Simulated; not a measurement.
# W2Cl8S2, r2SCAN: a self-consistent calculation at fixed positions

Program: an electronic-structure code (development build), plane waves with its own PAW datasets. The cell is disordered. It was generated, and needn't be a real material.

## Input

Lengths are in Å, energies in eV and positions fractional. Keys for the starting density, mixing and convergence are left out.

```yaml
crystal:
  lattice:
    - [6.25332, -0.438858, 0.02593]
    - [-1.413039, 6.924577, 0.984485]
    - [0.421972, -0.138377, 7.52481]
  atoms:
    - { symbol: W, position: [0.042651, 0.502534, 0.764193] }
    - { symbol: W, position: [0.321705, 0.921151, 0.410819] }
    - { symbol: Cl, position: [0.122497, 0.252721, 0.136006] }
    - { symbol: Cl, position: [0.116837, 0.050305, 0.832797] }
    - { symbol: Cl, position: [0.574726, 0.179177, 0.709206] }
    - { symbol: Cl, position: [0.955176, 0.152775, 0.504321] }
    - { symbol: S, position: [0.378547, 0.813592, 0.988619] }
    - { symbol: S, position: [0.665364, 0.190735, 0.073552] }
    - { symbol: Cl, position: [0.775753, 0.442672, 0.343357] }
    - { symbol: Cl, position: [0.803349, 0.846263, 0.295291] }
    - { symbol: Cl, position: [0.723959, 0.801481, 0.726781] }
    - { symbol: Cl, position: [0.336614, 0.470129, 0.397653] }
kpoints:
  mp_grid: { grid: [3, 3, 3], shift: [0.5, 0.0, 0.0] }
magnetization:
  spin_polarized: false
scf:
  occupations: { method: methfessel_paxton, width: 0.2743 }
  lower_state_search: "off"
hamiltonian:
  pseudopotentials: { kind: paw }
  xc: r2scan
basis:
  ecutwfc: 500
```

## Result

- Free energy: -31254.4557 eV per cell, -2604.5380 eV per atom (its zero depends on the PAW datasets)
- Energy extrapolated to zero smearing: -31254.4470 eV per cell
- Valence electrons: 96
- k-points at the start of the run: 14
- Spin: not polarised

Electrons near each atom are the smooth valence density's integral over a sphere (radii in Å: W 1.40, Cl 1.28, S 1.32). The spheres may overlap, only waves up to 11 Å⁻¹ are summed, and the values aren't ionic charges.

| Atom | Electrons |
|---|---|
| W 1 | 11.49 |
| W 2 | 11.48 |
| Cl 3 | 6.00 |
| Cl 4 | 5.99 |
| Cl 5 | 6.03 |
| Cl 6 | 6.01 |
| S 7 | 4.75 |
| S 8 | 4.74 |
| Cl 9 | 5.98 |
| Cl 10 | 6.00 |
| Cl 11 | 6.00 |
| Cl 12 | 6.00 |

Long-wave Fourier components of the smooth valence density, as the integral over the cell of the density times exp(-iG·r), in electrons:

| h k l | d, Å | Re | Im |
|---|---|---|---|
| 0 0 1 | 7.460 | -11.1 | 1.85 |
| 0 1 0 | 6.822 | 7.82 | -5.10 |
| 1 0 0 | 6.018 | 7.91 | -3.99 |
| 0 1 1 | 5.396 | -1.18 | -5.72 |
| 1 -1 0 | 5.288 | -10.0 | 4.56 |
| 1 0 1 | 4.915 | 0.49 | 7.65 |
| 0 1 -1 | 4.737 | -0.40 | 0.06 |
| 1 0 -1 | 4.483 | 2.80 | -6.88 |
| 1 -1 -1 | 4.351 | 0.28 | 8.39 |
| 1 -1 1 | 4.278 | -1.35 | -4.01 |
| 1 1 0 | 4.002 | -6.81 | -8.26 |
| 1 1 1 | 3.750 | -10.2 | -5.81 |
| 0 0 2 | 3.730 | -10.2 | 13.4 |
| 0 1 2 | 3.468 | -0.84 | -2.30 |

This state isn't known to be the ground state.
